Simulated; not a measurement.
# Ag, r2SCAN: a self-consistent calculation at fixed positions

Program: an electronic-structure code (development build), plane waves with its own PAW datasets. The system is an isolated atom, molecule or cluster in a periodic box.

## Input

Lengths are in Å, energies in eV and positions fractional. Keys for the starting density, mixing and convergence are left out.

```yaml
crystal:
  lattice:
    - [8.313074, 0.0, 0.0]
    - [0.0, 8.313074, 0.0]
    - [0.0, 0.0, 8.313074]
  atoms:
    - { symbol: Ag, position: [0.5, 0.5, 0.5], spin: 1.02 }
kpoints:
  mp_grid: { grid: [1, 1, 1], shift: [0.0, 0.0, 0.0] }
magnetization:
  spin_polarized: true
scf:
  occupations: { method: fermi_dirac }
  lower_state_search: "off"
hamiltonian:
  pseudopotentials: { kind: paw }
  xc: r2scan
basis:
  ecutwfc: 500
```

## Result

- Free energy: -7601.0965 eV per cell, -7601.0965 eV per atom (its zero depends on the PAW datasets)
- Valence electrons: 19
- Spin: collinear
- Total spin moment of the cell: about 1.0 μB

Electrons near each atom are the smooth valence density's integral over a sphere (radii in Å: Ag 1.40). The spheres may overlap, only waves up to 11 Å⁻¹ are summed, and the values aren't ionic charges. The spin moments are the program's own, from other spheres that don't overlap.

| Atom | Electrons | Spin moment, μB |
|---|---|---|
| Ag 1 | 17.81 | 0.99 |

Long-wave Fourier components of the smooth valence density, as its integral over the cell times exp(-iG·r), in electrons:

| h k l | d, Å | Re | Im |
|---|---|---|---|
| 0 0 1 | 8.313 | -17.9 | 0.00 |
| 0 1 0 | 8.313 | -17.9 | 0.00 |
| 1 0 0 | 8.313 | -17.9 | 0.00 |
| 0 1 1 | 5.878 | 16.9 | 0.00 |
| 0 1 -1 | 5.878 | 16.9 | 0.00 |
| 1 0 1 | 5.878 | 16.9 | 0.00 |
| 1 0 -1 | 5.878 | 16.9 | 0.00 |
| 1 1 0 | 5.878 | 16.9 | 0.00 |
| 1 -1 0 | 5.878 | 16.9 | 0.00 |
| 1 1 1 | 4.800 | -16.0 | 0.00 |
| 1 1 -1 | 4.800 | -16.0 | 0.00 |
| 1 -1 1 | 4.800 | -16.0 | 0.00 |
| 1 -1 -1 | 4.800 | -16.0 | 0.00 |
| 0 0 2 | 4.157 | 15.2 | 0.00 |

This state isn't known to be the ground state.
